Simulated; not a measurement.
# SmCd2, revPBE: a self-consistent calculation at fixed positions

Program: an electronic-structure code (development build), plane waves with its own PAW datasets. The cell is strained, with displaced atoms. It was generated, and needn't be a real material.

## Input

Lengths are in Å, energies in eV and positions fractional. Keys for the starting density, mixing and convergence are left out.

```yaml
crystal:
  lattice:
    - [2.529445, 4.470516, -0.022919]
    - [-2.585028, 4.502606, 0.02698]
    - [-0.034656, 0.001628, 3.563154]
  atoms:
    - { symbol: Sm, position: [0.97242, 0.003029, 0.981003] }
    - { symbol: Cd, position: [0.315826, 0.376557, 0.415884] }
    - { symbol: Cd, position: [0.734933, 0.650933, 0.576377] }
kpoints:
  mp_grid: { grid: [4, 4, 5], shift: [0.5, 0.0, 0.0] }
magnetization:
  spin_polarized: false
scf:
  occupations: { method: fermi_dirac, width: 0.1417 }
  lower_state_search: "off"
hamiltonian:
  pseudopotentials: { kind: paw }
  xc: revpbe
basis:
  ecutwfc: 420
```

## Result

- Free energy: -24769.0135 eV per cell, -8256.3378 eV per atom (its zero depends on the PAW datasets)
- Energy extrapolated to zero smearing: -24768.3570 eV per cell
- Valence electrons: 56
- k-points at the start of the run: 40
- Spin: not polarised

Electrons near each atom are the smooth valence density's integral over a sphere (radii in Å: Sm 1.40, Cd 1.40). The spheres may overlap, only waves up to 11 Å⁻¹ are summed, and the values aren't ionic charges.

| Atom | Electrons |
|---|---|
| Sm 1 | 13.69 |
| Cd 2 | 18.78 |
| Cd 3 | 18.80 |

Long-wave Fourier components of the smooth valence density, as its integral over the cell times exp(-iG·r), in electrons:

| h k l | d, Å | Re | Im |
|---|---|---|---|
| 1 1 0 | 4.486 | -6.76 | 6.43 |
| 0 1 0 | 4.467 | -9.73 | 1.64 |
| 1 0 0 | 4.419 | 3.24 | 3.34 |
| 0 0 1 | 3.563 | -16.2 | 0.56 |
| 0 1 1 | 2.809 | 13.3 | 0.49 |
| 1 0 -1 | 2.796 | 25.4 | -2.81 |
| 1 1 1 | 2.791 | 30.1 | -2.90 |
| 1 1 -1 | 2.789 | 10.6 | -0.45 |
| 0 1 -1 | 2.762 | 31.4 | -3.73 |
| 1 0 1 | 2.752 | 1.40 | 3.13 |
| 1 2 0 | 2.596 | 30.0 | -6.79 |
| 2 1 0 | 2.568 | 27.5 | -6.41 |
| 1 -1 0 | 2.557 | 28.4 | -0.16 |
| 2 2 0 | 2.243 | -0.48 | 5.31 |

This state isn't known to be the ground state.
